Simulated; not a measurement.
# PrCu2Si2, PBE +U: a self-consistent calculation at fixed positions

Program: an electronic-structure code (development build), plane waves with its own PAW datasets. The cell is a known structure type with other elements put in, at an estimated volume. It was generated, and needn't be a real material.

## Input

Lengths are in Å, energies in eV and positions fractional. Keys for the starting density, mixing and convergence are left out.

```yaml
crystal:
  lattice:
    - [0.0, 4.16526911, 0.0]
    - [4.16526911, 0.0, 0.0]
    - [2.08263406, 2.08263406, -4.73898922]
  atoms:
    - { symbol: Pr, position: [0.0, 0.0, 0.0], spin: 2.0 }
    - { symbol: Cu, position: [0.75, 0.25, 0.5], spin: 1.0 }
    - { symbol: Cu, position: [0.25, 0.75, 0.5], spin: 1.0 }
    - { symbol: Si, position: [0.354, 0.354, 0.292] }
    - { symbol: Si, position: [0.646, 0.646, 0.708] }
kpoints:
  mp_grid: { grid: [5, 5, 4], shift: [0.0, 0.0, 0.5] }
magnetization:
  spin_polarized: true
scf:
  occupations: { method: fermi_dirac, width: 0.0733 }
hamiltonian:
  pseudopotentials: { kind: paw }
  xc: pbe
  hubbard:
    projectors: all-electron-ortho-atomic
    sites:
      - { species: Cu, l: d, u: 7.51, j: 0.45 }
      - { species: Pr, l: f, u: 8.08, j: 0.7 }
basis:
  ecutwfc: 420
```

## Result

- Free energy: -21456.5528 eV per cell, -4291.3106 eV per atom (its zero depends on the PAW datasets)
- Energy extrapolated to zero smearing: -21456.5445 eV per cell
- Valence electrons: 59
- k-points at the start of the run: 30
- Spin: collinear
- Total spin moment of the cell: about 2.0 μB

Electrons near each atom are the smooth valence density's integral over a sphere (radii in Å: Pr 1.40, Cu 1.40, Si 1.40). The spheres may overlap, only waves up to 11 Å⁻¹ are summed, and the values aren't ionic charges. The spin moments are the program's own, from other spheres that don't overlap.

| Atom | Electrons | Spin moment, μB |
|---|---|---|
| Pr 1 | 10.38 | 2.00 |
| Cu 2 | 19.12 | 0.00 |
| Cu 3 | 19.12 | 0.00 |
| Si 4 | 3.63 | -0.01 |
| Si 5 | 3.63 | -0.01 |

Long-wave Fourier components of the smooth valence density, as its integral over the cell times exp(-iG·r), in electrons:

| h k l | d, Å | Re | Im |
|---|---|---|---|
| 0 0 1 | 4.739 | -26.2 | 0.00 |
| 0 1 0 | 3.813 | 5.18 | 0.00 |
| 0 1 1 | 3.813 | 5.18 | 0.00 |
| 1 0 0 | 3.813 | 5.18 | 0.00 |
| 1 0 1 | 3.813 | 5.18 | 0.00 |
| 1 1 1 | 2.945 | -21.6 | 0.00 |
| 1 -1 0 | 2.945 | -21.7 | 0.00 |
| 0 1 2 | 2.517 | 5.15 | 0.00 |
| 0 1 -1 | 2.517 | 5.15 | 0.00 |
| 1 0 2 | 2.517 | 5.15 | 0.00 |
| 1 0 -1 | 2.517 | 5.15 | 0.00 |
| 1 1 0 | 2.502 | 30.4 | 0.00 |
| 1 1 2 | 2.502 | 30.4 | 0.00 |
| 1 -1 1 | 2.502 | 30.4 | 0.00 |

This state isn't known to be the ground state. An open f shell has many self-consistent states, and a run often ends in a higher one.
